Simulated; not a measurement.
# Sn2Al2Y, PBE: a self-consistent calculation at fixed positions

Program: an electronic-structure code (development build), plane waves with its own PAW datasets. The cell is a known structure type with other elements put in, then strained and with its atoms displaced. It was generated, and needn't be a real material.

## Input

Lengths are in Å, energies in eV and positions fractional. Keys for the starting density, mixing and convergence are left out.

```yaml
crystal:
  lattice:
    - [4.435736, 0.000827, 0.001849]
    - [-2.217152, 3.82515, -0.011461]
    - [0.0029, -0.019087, 6.957616]
  atoms:
    - { symbol: Sn, position: [0.344155, 0.670651, 0.253442] }
    - { symbol: Sn, position: [0.652406, 0.331092, 0.74675] }
    - { symbol: Al, position: [0.355664, 0.674245, 0.648244] }
    - { symbol: Al, position: [0.659838, 0.335045, 0.357931] }
    - { symbol: "Y", position: [0.032715, 0.005045, 0.005202] }
kpoints:
  mp_grid: { grid: [5, 5, 3], shift: [0.5, 0.5, 0.0] }
magnetization:
  spin_polarized: false
scf:
  occupations: { method: gaussian, width: 0.0487 }
  lower_state_search: "off"
hamiltonian:
  pseudopotentials: { kind: paw }
  xc: pbe
basis:
  ecutwfc: 420
```

## Result

- Free energy: -16972.6844 eV per cell, -3394.5369 eV per atom (its zero depends on the PAW datasets)
- Energy extrapolated to zero smearing: -16972.6828 eV per cell
- Valence electrons: 45
- k-points at the start of the run: 38
- Spin: not polarised

Electrons near each atom are the smooth valence density's integral over a sphere (radii in Å: Sn 1.40, Al 1.40, Y 1.40). The spheres may overlap, only waves up to 11 Å⁻¹ are summed, and the values aren't ionic charges.

| Atom | Electrons |
|---|---|
| Sn 1 | 12.57 |
| Sn 2 | 12.58 |
| Al 3 | 2.11 |
| Al 4 | 2.10 |
| Y 5 | 8.89 |

Long-wave Fourier components of the smooth valence density, as its integral over the cell times exp(-iG·r), in electrons:

| h k l | d, Å | Re | Im |
|---|---|---|---|
| 0 0 1 | 6.957 | 6.02 | -0.25 |
| 1 0 0 | 3.838 | -5.86 | -1.44 |
| 1 -1 0 | 3.837 | -3.18 | -1.30 |
| 0 1 0 | 3.825 | -3.85 | -0.13 |
| 0 0 2 | 3.479 | -12.8 | -0.36 |
| 1 -1 1 | 3.365 | 21.3 | -0.94 |
| 1 0 -1 | 3.364 | 20.4 | -0.85 |
| 0 1 -1 | 3.360 | -8.22 | 0.07 |
| 1 0 1 | 3.358 | -7.40 | -1.66 |
| 1 -1 -1 | 3.355 | -8.65 | -1.11 |
| 0 1 1 | 3.345 | 21.1 | -0.45 |
| 1 -1 2 | 2.582 | 10.3 | -0.92 |
| 0 1 -2 | 2.581 | 11.4 | 0.11 |
| 1 0 -2 | 2.580 | 12.1 | -0.49 |

This state isn't known to be the ground state.
